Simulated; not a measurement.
# La2C4SbSc, r2SCAN: a self-consistent calculation at fixed positions

Program: an electronic-structure code (development build), plane waves with its own PAW datasets. The cell is a stack of two films. It was generated, and needn't be a real material.

## Input

Lengths are in Å, energies in eV and positions fractional. Keys for the starting density, mixing and convergence are left out.

```yaml
crystal:
  lattice:
    - [4.170764, -0.050208, -0.103266]
    - [-0.050208, 3.988722, 0.056316]
    - [-0.247793, 0.135132, 9.637005]
  atoms:
    - { symbol: La, position: [0.206113, 0.218692, 0.161136] }
    - { symbol: La, position: [0.705311, 0.718776, 0.483845] }
    - { symbol: C, position: [0.706643, 0.718867, 0.223112] }
    - { symbol: C, position: [0.202899, 0.22664, 0.544665] }
    - { symbol: C, position: [0.706908, 0.723509, 0.099552] }
    - { symbol: C, position: [0.201345, 0.221579, 0.418577] }
    - { symbol: Sb, position: [0.007546, 0.291109, 0.807127] }
    - { symbol: Sc, position: [0.509099, 0.786949, 0.80437] }
kpoints:
  mp_grid: { grid: [4, 5, 2], shift: [0.0, 0.5, 0.0] }
magnetization:
  spin_polarized: false
scf:
  occupations: { method: fermi_dirac }
  lower_state_search: "off"
hamiltonian:
  pseudopotentials: { kind: paw }
  xc: r2scan
basis:
  ecutwfc: 500
```

## Result

- Free energy: -22176.4457 eV per cell, -2772.0557 eV per atom (its zero depends on the PAW datasets)
- Energy extrapolated to zero smearing: -22176.3876 eV per cell
- Valence electrons: 64
- k-points at the start of the run: 22
- Spin: not polarised

Electrons near each atom are the smooth valence density's integral over a sphere (radii in Å: La 1.40, C 1.06, Sb 1.40, Sc 1.40). The spheres may overlap, only waves up to 11 Å⁻¹ are summed, and the values aren't ionic charges.

| Atom | Electrons |
|---|---|
| La 1 | 8.15 |
| La 2 | 8.18 |
| C 3 | 4.47 |
| C 4 | 4.33 |
| C 5 | 4.38 |
| C 6 | 4.41 |
| Sb 7 | 13.26 |
| Sc 8 | 9.44 |

Long-wave Fourier components of the smooth valence density, as its integral over the cell times exp(-iG·r), in electrons:

| h k l | d, Å | Re | Im |
|---|---|---|---|
| 0 0 1 | 9.625 | 0.61 | 6.83 |
| 0 0 2 | 4.813 | -9.46 | 5.39 |
| 1 0 0 | 4.166 | 3.47 | 0.05 |
| 0 1 0 | 3.987 | -1.15 | -3.08 |
| 1 0 -1 | 3.895 | 1.45 | -3.21 |
| 1 0 1 | 3.755 | 1.10 | 2.62 |
| 0 1 1 | 3.719 | 2.53 | -2.28 |
| 0 1 -1 | 3.648 | -2.75 | -0.18 |
| 1 0 -2 | 3.231 | -1.54 | -0.57 |
| 0 0 3 | 3.208 | -26.1 | -10.5 |
| 0 1 2 | 3.112 | 1.51 | 2.08 |
| 1 0 2 | 3.075 | -2.66 | 2.84 |
| 0 1 -2 | 3.030 | -0.92 | 3.47 |
| 1 -1 0 | 2.915 | 14.1 | 16.1 |

This state isn't known to be the ground state.
